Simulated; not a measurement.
# Te2Ge2PrS, a composed functional: a self-consistent calculation at fixed positions

Program: an electronic-structure code (development build), plane waves with its own PAW datasets. The cell is a crystal's, with a point defect. It was generated, and needn't be a real material.

## Input

Lengths are in Å, energies in eV and positions fractional. Keys for the starting density, mixing and convergence are left out.

```yaml
crystal:
  lattice:
    - [4.18009, 0.236089, -0.085506]
    - [0.236089, 3.97817, 0.060788]
    - [-0.183299, 0.130312, 9.016354]
  atoms:
    - { symbol: Te, position: [0.003781, 0.504861, 0.626763] }
    - { symbol: Te, position: [0.501186, 0.010686, 0.372008] }
    - { symbol: Ge, position: [0.007967, 0.005028, 0.005788] }
    - { symbol: Ge, position: [0.499944, 0.514537, 0.002573] }
    - { symbol: Pr, position: [0.996952, 0.503788, 0.274473] }
    - { symbol: S, position: [0.514027, 0.997628, 0.731191] }
kpoints:
  mp_grid: { grid: [4, 5, 2], shift: [0.5, 0.0, 0.5] }
magnetization:
  spin_polarized: false
scf:
  occupations: { method: fermi_dirac }
  lower_state_search: "off"
hamiltonian:
  pseudopotentials: { kind: paw }
  xc: { exchange: slater, correlation: lyp }
total_charge: 1
basis:
  ecutwfc: 420
```

## Result

- Free energy: -29431.3268 eV per cell, -4905.2211 eV per atom (its zero depends on the PAW datasets)
- Energy extrapolated to zero smearing: -29431.1093 eV per cell
- Valence electrons: 78
- k-points at the start of the run: 20
- Spin: not polarised

Electrons near each atom are the smooth valence density's integral over a sphere (radii in Å: Te 1.40, Ge 1.40, Pr 1.40, S 1.32). The spheres may overlap, only waves up to 11 Å⁻¹ are summed, and the values aren't ionic charges.

| Atom | Electrons |
|---|---|
| Te 1 | 13.78 |
| Te 2 | 14.13 |
| Ge 3 | 12.57 |
| Ge 4 | 12.54 |
| Pr 5 | 10.47 |
| S 6 | 4.86 |

Long-wave Fourier components of the smooth valence density, as its integral over the cell times exp(-iG·r), in electrons:

| h k l | d, Å | Re | Im |
|---|---|---|---|
| 0 0 1 | 9.007 | 3.35 | -6.85 |
| 0 0 2 | 4.503 | 10.1 | 0.51 |
| 1 0 0 | 4.156 | 4.14 | -0.27 |
| 0 1 0 | 3.957 | -3.92 | 0.47 |
| 1 0 -1 | 3.837 | -0.82 | -5.52 |
| 1 0 1 | 3.713 | -0.68 | 4.63 |
| 0 1 1 | 3.668 | 0.12 | -4.61 |
| 0 1 -1 | 3.579 | 1.41 | 6.40 |
| 1 0 -2 | 3.123 | -2.50 | 16.4 |
| 1 1 0 | 3.048 | -7.86 | -0.24 |
| 0 1 2 | 3.023 | 3.58 | 16.5 |
| 0 0 3 | 3.002 | 36.3 | 1.07 |
| 1 0 2 | 2.990 | -2.94 | -17.5 |
| 0 1 -2 | 2.925 | 1.68 | -15.2 |

This state isn't known to be the ground state.
